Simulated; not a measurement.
# Tb4Zn8, a composed functional: a self-consistent calculation at fixed positions

Program: an electronic-structure code (development build), plane waves with its own PAW datasets. The cell is a known structure type with other elements put in, then strained and with its atoms displaced. It was generated, and needn't be a real material.

## Input

Lengths are in Å, energies in eV and positions fractional. Keys for the starting density, mixing and convergence are left out.

```yaml
crystal:
  lattice:
    - [2.675222, 4.690988, 0.060096]
    - [-2.864394, 4.800206, 0.033063]
    - [0.044512, 0.088563, 9.093057]
  atoms:
    - { symbol: Tb, position: [0.345206, 0.322858, 0.076421] }
    - { symbol: Tb, position: [0.677549, 0.643279, 0.563708] }
    - { symbol: Tb, position: [0.305616, 0.313498, 0.410216] }
    - { symbol: Tb, position: [0.635622, 0.690906, 0.920764] }
    - { symbol: Zn, position: [0.015949, 0.967871, 0.980548] }
    - { symbol: Zn, position: [0.937138, 0.979053, 0.519151] }
    - { symbol: Zn, position: [0.279355, 0.878682, 0.215467] }
    - { symbol: Zn, position: [0.161775, 0.203977, 0.745116] }
    - { symbol: Zn, position: [0.789554, 0.352673, 0.240279] }
    - { symbol: Zn, position: [0.654422, 0.158464, 0.745746] }
    - { symbol: Zn, position: [0.827699, 0.869101, 0.245724] }
    - { symbol: Zn, position: [0.151554, 0.66353, 0.736141] }
kpoints:
  mp_grid: { grid: [4, 4, 2], shift: [0.0, 0.0, 0.0] }
magnetization:
  spin_polarized: false
scf:
  occupations: { method: fermi_dirac }
  lower_state_search: standard
hamiltonian:
  pseudopotentials: { kind: paw }
  xc: { exchange: r2scan, correlation: pbe }
basis:
  ecutwfc: 500
```

## Result

- Free energy: -66403.4694 eV per cell, -5533.6225 eV per atom (its zero depends on the PAW datasets)
- Energy extrapolated to zero smearing: -66403.2209 eV per cell
- Valence electrons: 172
- k-points at the start of the run: 20
- Spin: not polarised

Electrons near each atom are the smooth valence density's integral over a sphere (radii in Å: Tb 1.40, Zn 1.40). The spheres may overlap, only waves up to 11 Å⁻¹ are summed, and the values aren't ionic charges.

| Atom | Electrons |
|---|---|
| Tb 1 | 16.83 |
| Tb 2 | 16.81 |
| Tb 3 | 16.83 |
| Tb 4 | 16.80 |
| Zn 5 | 11.34 |
| Zn 6 | 11.36 |
| Zn 7 | 11.38 |
| Zn 8 | 11.32 |
| Zn 9 | 11.32 |
| Zn 10 | 11.36 |
| Zn 11 | 11.35 |
| Zn 12 | 11.39 |

Long-wave Fourier components of the smooth valence density, as the integral over the cell of the density times exp(-iG·r), in electrons:

| h k l | d, Å | Re | Im |
|---|---|---|---|
| 0 0 1 | 9.091 | 1.82 | 0.72 |
| 0 1 0 | 4.866 | 4.30 | -1.46 |
| 1 1 0 | 4.742 | -2.99 | 7.00 |
| 1 0 0 | 4.700 | 0.54 | 1.47 |
| 0 0 2 | 4.546 | -6.89 | -5.91 |
| 0 1 1 | 4.292 | -4.64 | 0.41 |
| 0 1 -1 | 4.288 | 13.1 | 5.21 |
| 1 1 1 | 4.239 | 9.15 | -4.76 |
| 1 0 1 | 4.207 | -11.5 | -5.11 |
| 1 1 -1 | 4.171 | 0.90 | -1.69 |
| 1 0 -1 | 4.144 | 0.53 | -8.56 |
| 0 1 2 | 3.324 | -4.46 | 8.11 |
| 0 1 -2 | 3.320 | -6.05 | 8.25 |
| 1 1 2 | 3.315 | -4.88 | -9.97 |

This state isn't known to be the ground state. Spin polarisation was switched off, and a magnetic state may lie much lower.
